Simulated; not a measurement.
# O4Zr2, r2SCAN: a self-consistent calculation at fixed positions

Program: an electronic-structure code (development build), plane waves with its own PAW datasets. The cell is strained, with displaced atoms. It was generated, and needn't be a real material.

## Input

Lengths are in Å, energies in eV and positions fractional. Keys for the starting density, mixing and convergence are left out.

```yaml
crystal:
  lattice:
    - [3.55227664, 0.02540436, 0.04455747]
    - [0.02540436, 3.54995796, 0.02694503]
    - [0.06428525, 0.03887492, 5.2112396]
  atoms:
    - { symbol: O, position: [0.99973471, 0.49094598, 0.05079344] }
    - { symbol: O, position: [0.00270498, 0.50390023, 0.55096205] }
    - { symbol: O, position: [0.50695355, 0.01120722, 0.45211488] }
    - { symbol: O, position: [0.50403908, 0.98916059, 0.95101623] }
    - { symbol: Zr, position: [0.99904483, 0.00038856, 0.99690072] }
    - { symbol: Zr, position: [0.49733482, 0.49604185, 0.49431641] }
kpoints:
  mp_grid: { grid: [5, 5, 4], shift: [0.0, 0.0, 0.0] }
magnetization:
  spin_polarized: false
scf:
  occupations: { method: fermi_dirac, width: 0.0195 }
  lower_state_search: "off"
hamiltonian:
  pseudopotentials: { kind: paw }
  xc: r2scan
basis:
  ecutwfc: 500
```

## Result

- Free energy: -10665.3652 eV per cell, -1777.5609 eV per atom (its zero depends on the PAW datasets)
- Energy extrapolated to zero smearing: -10665.3652 eV per cell
- Valence electrons: 48
- k-points at the start of the run: 51
- Spin: not polarised

Electrons near each atom are the smooth valence density's integral over a sphere (radii in Å: O 0.95, Zr 1.40). The spheres may overlap, only waves up to 11 Å⁻¹ are summed, and the values aren't ionic charges.

| Atom | Electrons |
|---|---|
| O 1 | 6.08 |
| O 2 | 6.07 |
| O 3 | 6.10 |
| O 4 | 6.09 |
| Zr 5 | 12.14 |
| Zr 6 | 12.16 |

Long-wave Fourier components of the smooth valence density, as its integral over the cell times exp(-iG·r), in electrons:

| h k l | d, Å | Re | Im |
|---|---|---|---|
| 0 0 1 | 5.210 | -0.01 | -0.10 |
| 1 0 0 | 3.551 | 0.00 | 0.20 |
| 0 1 0 | 3.549 | -0.01 | -0.38 |
| 1 0 1 | 2.969 | 11.8 | 0.44 |
| 0 1 1 | 2.954 | 11.3 | 0.73 |
| 0 1 -1 | 2.913 | 11.8 | 0.03 |
| 1 0 -1 | 2.901 | 11.4 | -0.16 |
| 0 0 2 | 2.605 | 24.0 | 0.37 |
| 1 1 0 | 2.528 | -6.73 | 0.44 |
| 1 -1 0 | 2.493 | -6.71 | 0.46 |
| 1 1 1 | 2.300 | 0.05 | -1.17 |
| 1 -1 1 | 2.255 | -0.04 | 0.61 |
| 1 1 -1 | 2.250 | -0.07 | -0.94 |
| 1 -1 -1 | 2.243 | 0.09 | 0.78 |

This state isn't known to be the ground state.
